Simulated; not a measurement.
# S6PdTa2, r2SCAN: a self-consistent calculation at fixed positions

Program: an electronic-structure code (development build), plane waves with its own PAW datasets. The cell is a slab in vacuum. It was generated, and needn't be a real material.

## Input

Lengths are in Å, energies in eV and positions fractional. Keys for the starting density, mixing and convergence are left out.

```yaml
crystal:
  lattice:
    - [5.933462, 0.0, 0.0]
    - [-1.872878, 8.626976, 0.0]
    - [0.0, 0.0, 19.39374611]
  atoms:
    - { symbol: S, position: [0.766183, 0.761769, 0.44291843] }
    - { symbol: S, position: [0.210544, 0.248302, 0.43828562] }
    - { symbol: Pd, position: [0.986827, 0.006049, 0.44300465] }
    - { symbol: S, position: [0.59896, 0.161669, 0.56171438] }
    - { symbol: S, position: [0.280368, 0.883026, 0.47281965] }
    - { symbol: Ta, position: [0.891385, 0.312123, 0.48824343] }
    - { symbol: Ta, position: [0.986017, 0.737771, 0.54905459] }
    - { symbol: S, position: [0.17742, 0.568262, 0.49148969] }
    - { symbol: S, position: [0.693848, 0.50081, 0.54261254] }
kpoints:
  mp_grid: { grid: [3, 2, 1], shift: [0.0, 0.5, 0.0] }
magnetization:
  spin_polarized: false
scf:
  occupations: { method: fermi_dirac, width: 0.0682 }
  lower_state_search: "off"
hamiltonian:
  pseudopotentials: { kind: paw }
  xc: r2scan
efield:
  axis: 3
  dipole_correction: true
  amplitude: -0.061
basis:
  ecutwfc: 500
```

## Result

- Free energy: -32307.4265 eV per cell, -3589.7141 eV per atom (its zero depends on the PAW datasets)
- Energy extrapolated to zero smearing: -32307.4095 eV per cell
- Valence electrons: 80
- k-points at the start of the run: 3
- Spin: not polarised

Electrons near each atom are the smooth valence density's integral over a sphere (radii in Å: S 1.32, Pd 1.40, Ta 1.40). The spheres may overlap, only waves up to 11 Å⁻¹ are summed, and the values aren't ionic charges.

| Atom | Electrons |
|---|---|
| S 1 | 5.28 |
| S 2 | 5.44 |
| Pd 3 | 17.46 |
| S 4 | 5.14 |
| S 5 | 5.27 |
| Ta 6 | 11.06 |
| Ta 7 | 11.14 |
| S 8 | 5.35 |
| S 9 | 5.36 |

Long-wave Fourier components of the smooth valence density, as its integral over the cell times exp(-iG·r), in electrons:

| h k l | d, Å | Re | Im |
|---|---|---|---|
| 0 0 1 | 19.394 | -75.2 | -5.17 |
| 0 0 2 | 9.697 | 62.3 | 9.38 |
| 0 1 0 | 8.627 | 8.53 | 1.29 |
| 0 1 1 | 7.882 | -9.27 | -7.98 |
| 0 1 -1 | 7.882 | -5.54 | 5.55 |
| 0 0 3 | 6.465 | -44.3 | -11.9 |
| 0 1 2 | 6.445 | 7.88 | 13.3 |
| 0 1 -2 | 6.445 | 0.78 | -11.4 |
| 1 0 0 | 5.798 | 31.2 | 7.06 |
| 1 0 1 | 5.555 | -32.4 | -12.2 |
| 1 0 -1 | 5.555 | -26.7 | -0.96 |
| 1 -1 0 | 5.369 | 5.88 | -8.29 |
| 1 -1 1 | 5.174 | 1.12 | -0.85 |
| 1 -1 -1 | 5.174 | -10.4 | 16.0 |

This state isn't known to be the ground state.
